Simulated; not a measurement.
# HgAg2I4, RPBE: a self-consistent calculation at fixed positions

Program: an electronic-structure code (development build), plane waves with its own PAW datasets. The cell is a slab in vacuum. It was generated, and needn't be a real material.

## Input

Lengths are in Å, energies in eV and positions fractional. Keys for the starting density, mixing and convergence are left out.

```yaml
crystal:
  lattice:
    - [6.17383, 0.0, 0.0]
    - [2.678856, -7.113541, 0.0]
    - [0.0, 0.0, 21.90196455]
  atoms:
    - { symbol: Hg, position: [0.859503, 0.188392, 0.47851445] }
    - { symbol: Ag, position: [0.306999, 0.375329, 0.61190696] }
    - { symbol: I, position: [0.226069, 0.095514, 0.59878931] }
    - { symbol: I, position: [0.47311, 0.515133, 0.5092834] }
    - { symbol: I, position: [0.82003, 0.852084, 0.44231097] }
    - { symbol: I, position: [0.11066, 0.277938, 0.38809304] }
    - { symbol: Ag, position: [0.633948, 0.753979, 0.55968134] }
kpoints:
  mp_grid: { grid: [3, 3, 1], shift: [0.0, 0.0, 0.0] }
magnetization:
  spin_polarized: false
scf:
  occupations: { method: methfessel_paxton, width: 0.0303 }
  lower_state_search: "off"
hamiltonian:
  pseudopotentials: { kind: paw }
  xc: rpbe
efield:
  axis: 3
  dipole_correction: true
  amplitude: 0.222
basis:
  ecutwfc: 420
```

## Result

- Free energy: -59113.8025 eV per cell, -8444.8289 eV per atom (its zero depends on the PAW datasets)
- Energy extrapolated to zero smearing: -59113.8025 eV per cell
- Valence electrons: 126
- k-points at the start of the run: 5
- Spin: not polarised

Electrons near each atom are the smooth valence density's integral over a sphere (radii in Å: Hg 1.40, Ag 1.40, I 1.40). The spheres may overlap, only waves up to 11 Å⁻¹ are summed, and the values aren't ionic charges.

| Atom | Electrons |
|---|---|
| Hg 1 | 18.51 |
| Ag 2 | 18.10 |
| I 3 | 15.21 |
| I 4 | 15.11 |
| I 5 | 15.05 |
| I 6 | 15.07 |
| Ag 7 | 17.92 |

Long-wave Fourier components of the smooth valence density, as its integral over the cell times exp(-iG·r), in electrons:

| h k l | d, Å | Re | Im |
|---|---|---|---|
| 0 0 1 | 21.902 | -110 | 10.1 |
| 0 0 2 | 10.951 | 71.1 | -15.7 |
| 0 0 3 | 7.301 | -25.3 | 14.2 |
| 0 1 0 | 7.114 | -1.02 | -21.8 |
| 0 1 1 | 6.766 | -0.56 | 11.6 |
| 0 1 -1 | 6.766 | 1.65 | 19.0 |
| 0 1 2 | 5.965 | 3.06 | 6.72 |
| 0 1 -2 | 5.965 | -2.56 | -6.78 |
| 1 0 0 | 5.778 | -0.77 | -2.89 |
| 1 0 1 | 5.587 | 16.5 | -22.1 |
| 1 0 -1 | 5.587 | -12.2 | 14.3 |
| 1 1 0 | 5.541 | -12.9 | -9.32 |
| 0 0 4 | 5.476 | -9.05 | -6.39 |
| 1 1 1 | 5.372 | 5.83 | 3.62 |

This state isn't known to be the ground state.
